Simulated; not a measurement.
# ZrRb2Cl6, r2SCAN: a self-consistent calculation at fixed positions

Program: an electronic-structure code (development build), plane waves with its own PAW datasets. The cell is a known structure type with other elements put in, at an estimated volume, with no exact symmetry. It was generated, and needn't be a real material.

## Input

Lengths are in Å, energies in eV and positions fractional. Keys for the starting density, mixing and convergence are left out.

```yaml
crystal:
  lattice:
    - [-0.07885446, 5.31528589, 5.27824322]
    - [5.08486178, 0.03784547, 5.16154329]
    - [5.12975894, 5.24348312, -0.0070527]
  atoms:
    - { symbol: Zr, position: [0.996536, 0.979121, 0.016599] }
    - { symbol: Rb, position: [0.266811, 0.248723, 0.227948] }
    - { symbol: Rb, position: [0.76373, 0.756471, 0.723829] }
    - { symbol: Cl, position: [0.764521, 0.212142, 0.239486] }
    - { symbol: Cl, position: [0.276116, 0.72735, 0.236708] }
    - { symbol: Cl, position: [0.232853, 0.773382, 0.769109] }
    - { symbol: Cl, position: [0.746159, 0.248723, 0.766956] }
    - { symbol: Cl, position: [0.239422, 0.233179, 0.770055] }
    - { symbol: Cl, position: [0.792787, 0.763055, 0.205705] }
kpoints:
  mp_grid: { grid: [3, 3, 3], shift: [0.5, 0.5, 0.5] }
magnetization:
  spin_polarized: false
scf:
  occupations: { method: gaussian, width: 0.0862 }
  lower_state_search: "off"
hamiltonian:
  pseudopotentials: { kind: paw }
  xc: r2scan
basis:
  ecutwfc: 500
```

## Result

- Free energy: -17271.7286 eV per cell, -1919.0810 eV per atom (its zero depends on the PAW datasets)
- Energy extrapolated to zero smearing: -17271.7286 eV per cell
- Valence electrons: 72
- k-points at the start of the run: 14
- Spin: not polarised

Electrons near each atom are the smooth valence density's integral over a sphere (radii in Å: Zr 1.40, Rb 1.40, Cl 1.28). The spheres may overlap, only waves up to 11 Å⁻¹ are summed, and the values aren't ionic charges.

| Atom | Electrons |
|---|---|
| Zr 1 | 10.14 |
| Rb 2 | 7.43 |
| Rb 3 | 7.43 |
| Cl 4 | 6.30 |
| Cl 5 | 6.21 |
| Cl 6 | 6.31 |
| Cl 7 | 6.22 |
| Cl 8 | 6.24 |
| Cl 9 | 6.38 |

Long-wave Fourier components of the smooth valence density, as the integral over the cell of the density times exp(-iG·r), in electrons:

| h k l | d, Å | Re | Im |
|---|---|---|---|
| 1 0 0 | 6.118 | 11.5 | -0.03 |
| 0 0 1 | 6.008 | 13.9 | -0.73 |
| 1 1 1 | 5.995 | 13.2 | 0.40 |
| 0 1 0 | 5.938 | 12.3 | 1.15 |
| 1 0 1 | 5.260 | 6.99 | -1.05 |
| 1 1 0 | 5.221 | 7.48 | 4.50 |
| 0 1 1 | 5.146 | 7.41 | -0.05 |
| 2 1 1 | 3.745 | 8.76 | 1.98 |
| 1 0 -1 | 3.709 | 8.91 | -1.01 |
| 1 -1 0 | 3.689 | 8.86 | -0.99 |
| 0 1 -1 | 3.668 | 8.44 | 0.36 |
| 1 1 2 | 3.667 | 8.60 | 2.28 |
| 1 2 1 | 3.622 | 8.92 | 1.54 |
| 2 0 1 | 3.194 | 9.04 | -0.61 |

This state isn't known to be the ground state.
